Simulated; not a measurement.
# Yb8Pt4, r2SCAN: a self-consistent calculation at fixed positions

Program: an electronic-structure code (development build), plane waves with its own PAW datasets. The cell is a known structure type with other elements put in, then strained and with its atoms displaced. It was generated, and needn't be a real material.

## Input

Lengths are in Å, energies in eV and positions fractional. Keys for the starting density, mixing and convergence are left out.

```yaml
crystal:
  lattice:
    - [6.895049, -0.012076, 0.008926]
    - [-0.008227, 4.715262, 0.01808]
    - [0.011112, 0.033036, 8.633648]
  atoms:
    - { symbol: Yb, position: [0.997417, 0.25387, 0.645231] }
    - { symbol: Yb, position: [0.531027, 0.712917, 0.173338] }
    - { symbol: Yb, position: [0.458231, 0.250177, 0.822693] }
    - { symbol: Yb, position: [0.039276, 0.793716, 0.326174] }
    - { symbol: Yb, position: [0.860845, 0.218612, 0.093682] }
    - { symbol: Yb, position: [0.638655, 0.800546, 0.573438] }
    - { symbol: Yb, position: [0.374597, 0.212438, 0.413856] }
    - { symbol: Yb, position: [0.165199, 0.744129, 0.903739] }
    - { symbol: Pt, position: [0.233565, 0.232919, 0.115022] }
    - { symbol: Pt, position: [0.221006, 0.704957, 0.57039] }
    - { symbol: Pt, position: [0.737517, 0.24757, 0.403829] }
    - { symbol: Pt, position: [0.725916, 0.730419, 0.894606] }
kpoints:
  mp_grid: { grid: [3, 4, 2], shift: [0.0, 0.0, 0.0] }
magnetization:
  spin_polarized: false
scf:
  occupations: { method: fermi_dirac }
  lower_state_search: standard
hamiltonian:
  pseudopotentials: { kind: paw }
  xc: r2scan
basis:
  ecutwfc: 500
```

## Result

- Free energy: -160603.6160 eV per cell, -13383.6347 eV per atom (its zero depends on the PAW datasets)
- Energy extrapolated to zero smearing: -160603.2361 eV per cell
- Valence electrons: 264
- k-points at the start of the run: 14
- Spin: not polarised

Electrons near each atom are the smooth valence density's integral over a sphere (radii in Å: Yb 1.40, Pt 1.40). The spheres may overlap, only waves up to 11 Å⁻¹ are summed, and the values aren't ionic charges.

| Atom | Electrons |
|---|---|
| Yb 1 | 22.16 |
| Yb 2 | 22.10 |
| Yb 3 | 22.08 |
| Yb 4 | 22.25 |
| Yb 5 | 22.23 |
| Yb 6 | 22.24 |
| Yb 7 | 22.40 |
| Yb 8 | 22.12 |
| Pt 9 | 17.16 |
| Pt 10 | 17.24 |
| Pt 11 | 17.26 |
| Pt 12 | 17.04 |

Long-wave Fourier components of the smooth valence density, as the integral over the cell of the density times exp(-iG·r), in electrons:

| h k l | d, Å | Re | Im |
|---|---|---|---|
| 0 0 1 | 8.633 | -9.23 | -6.39 |
| 1 0 0 | 6.895 | -2.99 | -7.18 |
| 1 0 1 | 5.394 | 5.62 | -1.69 |
| 1 0 -1 | 5.381 | -1.81 | 1.94 |
| 0 1 0 | 4.715 | 10.4 | -1.95 |
| 0 0 2 | 4.317 | 15.3 | 0.39 |
| 0 1 1 | 4.152 | -12.6 | -3.94 |
| 0 1 -1 | 4.125 | -3.02 | 10.1 |
| 1 -1 0 | 3.898 | 4.00 | 5.48 |
| 1 1 0 | 3.886 | 3.15 | 1.63 |
| 1 0 2 | 3.663 | 15.7 | -8.98 |
| 1 0 -2 | 3.655 | -12.4 | 16.1 |
| 1 -1 -1 | 3.559 | 11.1 | 6.66 |
| 1 1 1 | 3.554 | 1.47 | -23.0 |

This state isn't known to be the ground state.
